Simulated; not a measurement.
# NiAgO2, ωPBEh: a self-consistent calculation at fixed positions

Program: an electronic-structure code (development build), plane waves with its own PAW datasets. The cell matches entry 1509486 of the Crystallography Open Database, at 1.048 times its volume per atom.

## Input

Lengths are in Å, energies in eV and positions fractional. Keys for the starting density, mixing and convergence are left out.

```yaml
crystal:
  lattice:
    - [1.49290593, 0.86193348, 6.22086127]
    - [-1.49290593, 0.86193348, 6.22086127]
    - [0.0, -1.7238568, 6.22086127]
  atoms:
    - { symbol: Ni, position: [0.5, 0.5, 0.5], spin: 2.0 }
    - { symbol: Ag, position: [0.0, 0.0, 0.0] }
    - { symbol: O, position: [0.1155, 0.1155, 0.1155] }
    - { symbol: O, position: [0.8845, 0.8845, 0.8845] }
kpoints:
  mp_grid: { grid: [7, 7, 7], shift: [0, 0, 0] }
magnetization:
  spin_polarized: true
scf:
  occupations: { method: fermi_dirac, width: 0.0937 }
hamiltonian:
  pseudopotentials: { kind: paw }
  xc: wpbeh
basis:
  ecutwfc: 420
```

## Result

- Free energy: -14562.0152 eV per cell, -3640.5038 eV per atom (its zero depends on the PAW datasets)
- Energy extrapolated to zero smearing: -14562.0003 eV per cell
- Valence electrons: 49
- k-points at the start of the run: 44
- Spin: collinear
- Total spin moment of the cell: about 1.0 μB

Electrons near each atom are the smooth valence density's integral over a sphere (radii in Å: Ni 1.38, Ag 1.40, O 0.95). The spheres may overlap, only waves up to 11 Å⁻¹ are summed, and the values aren't ionic charges. The spin moments are the program's own, from other spheres that don't overlap.

| Atom | Electrons | Spin moment, μB |
|---|---|---|
| Ni 1 | 18.21 | 1.19 |
| Ag 2 | 18.03 | -0.02 |
| O 3 | 5.65 | -0.12 |
| O 4 | 5.65 | -0.12 |

Long-wave Fourier components of the smooth valence density, as its integral over the cell times exp(-iG·r), in electrons:

| h k l | d, Å | Re | Im |
|---|---|---|---|
| 1 1 1 | 6.221 | -5.95 | 0.00 |
| 2 2 2 | 3.110 | 23.4 | 0.00 |
| 0 1 0 | 2.561 | 4.63 | 0.00 |
| 1 0 0 | 2.561 | 4.63 | 0.00 |
| 0 0 1 | 2.561 | 4.63 | 0.00 |
| 0 1 1 | 2.492 | 23.9 | 0.00 |
| 1 0 1 | 2.492 | 23.9 | 0.00 |
| 1 1 0 | 2.492 | 23.9 | 0.00 |
| 1 1 2 | 2.262 | 14.5 | 0.00 |
| 1 2 1 | 2.262 | 14.5 | 0.00 |
| 2 1 1 | 2.262 | 14.5 | 0.00 |
| 1 2 2 | 2.126 | -7.54 | 0.00 |
| 2 1 2 | 2.126 | -7.54 | 0.00 |
| 2 2 1 | 2.126 | -7.54 | 0.00 |

This state isn't known to be the ground state.
